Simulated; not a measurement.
# Sc2Si2Sm2, a composed functional: a self-consistent calculation at fixed positions

Program: an electronic-structure code (development build), plane waves with its own PAW datasets. The cell is strained, with displaced atoms. It was generated, and needn't be a real material.

## Input

Lengths are in Å, energies in eV and positions fractional. Keys for the starting density, mixing and convergence are left out.

```yaml
crystal:
  lattice:
    - [-0.097364, 4.00322, -0.045508]
    - [4.295388, -0.097364, 0.007284]
    - [2.085694, 2.036137, -8.375225]
  atoms:
    - { symbol: Sc, position: [0.390338, 0.958721, 0.031461] }
    - { symbol: Sc, position: [0.89909, 0.520202, 0.004971] }
    - { symbol: Si, position: [0.206928, 0.122658, 0.74927] }
    - { symbol: Si, position: [0.87102, 0.886024, 0.211013] }
    - { symbol: Sm, position: [0.294673, 0.395842, 0.34202] }
    - { symbol: Sm, position: [0.695796, 0.640023, 0.665286] }
kpoints:
  mp_grid: { grid: [5, 4, 2], shift: [0.5, 0.5, 0.5] }
magnetization:
  spin_polarized: false
scf:
  occupations: { method: gaussian, width: 0.0213 }
  lower_state_search: standard
hamiltonian:
  pseudopotentials: { kind: paw }
  xc: { exchange: r2scan, correlation: pbe }
basis:
  ecutwfc: 500
```

## Result

- Free energy: -22065.2317 eV per cell, -3677.5386 eV per atom (its zero depends on the PAW datasets)
- Energy extrapolated to zero smearing: -22065.2302 eV per cell
- Valence electrons: 62
- k-points at the start of the run: 20
- Spin: not polarised

Electrons near each atom are the smooth valence density's integral over a sphere (radii in Å: Sc 1.40, Si 1.40, Sm 1.40). The spheres may overlap, only waves up to 11 Å⁻¹ are summed, and the values aren't ionic charges.

| Atom | Electrons |
|---|---|
| Sc 1 | 9.86 |
| Sc 2 | 9.59 |
| Si 3 | 3.34 |
| Si 4 | 3.69 |
| Sm 5 | 13.73 |
| Sm 6 | 13.73 |

Long-wave Fourier components of the smooth valence density, as its integral over the cell times exp(-iG·r), in electrons:

| h k l | d, Å | Re | Im |
|---|---|---|---|
| 0 0 1 | 8.355 | 5.56 | -1.83 |
| 0 0 2 | 4.177 | 0.92 | -4.35 |
| 0 1 0 | 4.159 | -13.0 | 4.81 |
| 0 1 1 | 4.154 | -1.20 | 2.74 |
| 1 0 1 | 3.908 | -10.7 | 0.05 |
| 1 0 0 | 3.871 | -4.54 | -1.23 |
| 0 1 -1 | 3.404 | 16.1 | 2.37 |
| 0 1 2 | 3.395 | 16.4 | -2.95 |
| 1 0 2 | 3.282 | 17.0 | 1.29 |
| 1 0 -1 | 3.216 | 16.9 | 0.64 |
| 1 -1 0 | 2.997 | 7.12 | -5.22 |
| 1 1 1 | 2.860 | 8.45 | -8.79 |
| 1 -1 1 | 2.837 | -10.5 | -5.64 |
| 1 -1 -1 | 2.805 | -23.1 | -9.77 |

This state isn't known to be the ground state.
